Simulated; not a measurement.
# Zr2Br2, HSE06: a self-consistent calculation at fixed positions

Program: an electronic-structure code (development build), plane waves with its own PAW datasets. The cell is a known structure type with other elements put in, at an estimated volume, with no exact symmetry. It was generated, and needn't be a real material.

## Input

Lengths are in Å, energies in eV and positions fractional. Keys for the starting density, mixing and convergence are left out.

```yaml
crystal:
  lattice:
    - [3.62333401, 0.10844597, 0.11823178]
    - [-1.71774971, 2.92843041, -0.11090459]
    - [-1.46455536, 0.78026388, 10.01725193]
  atoms:
    - { symbol: Zr, position: [0.103338, 0.721244, 0.618963] }
    - { symbol: Zr, position: [0.766991, 0.189192, 0.347986] }
    - { symbol: Br, position: [0.44405, 0.741597, 0.166711] }
    - { symbol: Br, position: [0.692586, 0.423289, 0.84557] }
kpoints:
  mp_grid: { grid: [4, 4, 1], shift: [0, 0, 0] }
magnetization:
  spin_polarized: false
scf:
  occupations: { method: gaussian, width: 0.2295 }
hamiltonian:
  pseudopotentials: { kind: paw }
  xc: hse06
basis:
  ecutwfc: 420
```

## Result

The hybrid ran on the mesh above. Its free energy and density were then corrected to a 6×6×2 mesh, by adding the change that a PBE run showed between the two meshes.

- Free energy: -13944.5745 eV per cell, -3486.1436 eV per atom (its zero depends on the PAW datasets)
- Valence electrons: 38
- k-points at the start of the run: 10
- Spin: not polarised

Electrons near each atom are the smooth valence density's integral over a sphere (radii in Å: Zr 1.40, Br 1.40). The spheres may overlap, only waves up to 11 Å⁻¹ are summed, and the values aren't ionic charges.

| Atom | Electrons |
|---|---|
| Zr 1 | 9.70 |
| Zr 2 | 9.94 |
| Br 3 | 6.30 |
| Br 4 | 6.09 |

Long-wave Fourier components of the smooth valence density, as its integral over the cell times exp(-iG·r), in electrons:

| h k l | d, Å | Re | Im |
|---|---|---|---|
| 0 0 1 | 10.073 | -7.71 | -1.75 |
| 0 0 2 | 5.037 | -6.44 | 0.07 |
| 0 0 3 | 3.358 | 3.45 | 4.18 |
| 1 0 0 | 3.174 | 1.57 | 4.40 |
| 1 0 -1 | 3.087 | -9.92 | -4.06 |
| 1 -1 0 | 2.990 | -10.5 | -1.26 |
| 0 1 0 | 2.973 | -1.38 | 1.85 |
| 1 0 1 | 2.971 | -1.66 | 4.29 |
| 1 -1 -1 | 2.970 | -3.98 | -0.68 |
| 0 1 1 | 2.901 | -6.41 | -4.66 |
| 0 1 -1 | 2.805 | 2.60 | 3.67 |
| 1 -1 1 | 2.773 | 13.4 | 2.54 |
| 1 0 -2 | 2.770 | 12.4 | -0.01 |
| 1 -1 -2 | 2.725 | 3.33 | -1.16 |

This state isn't known to be the ground state.
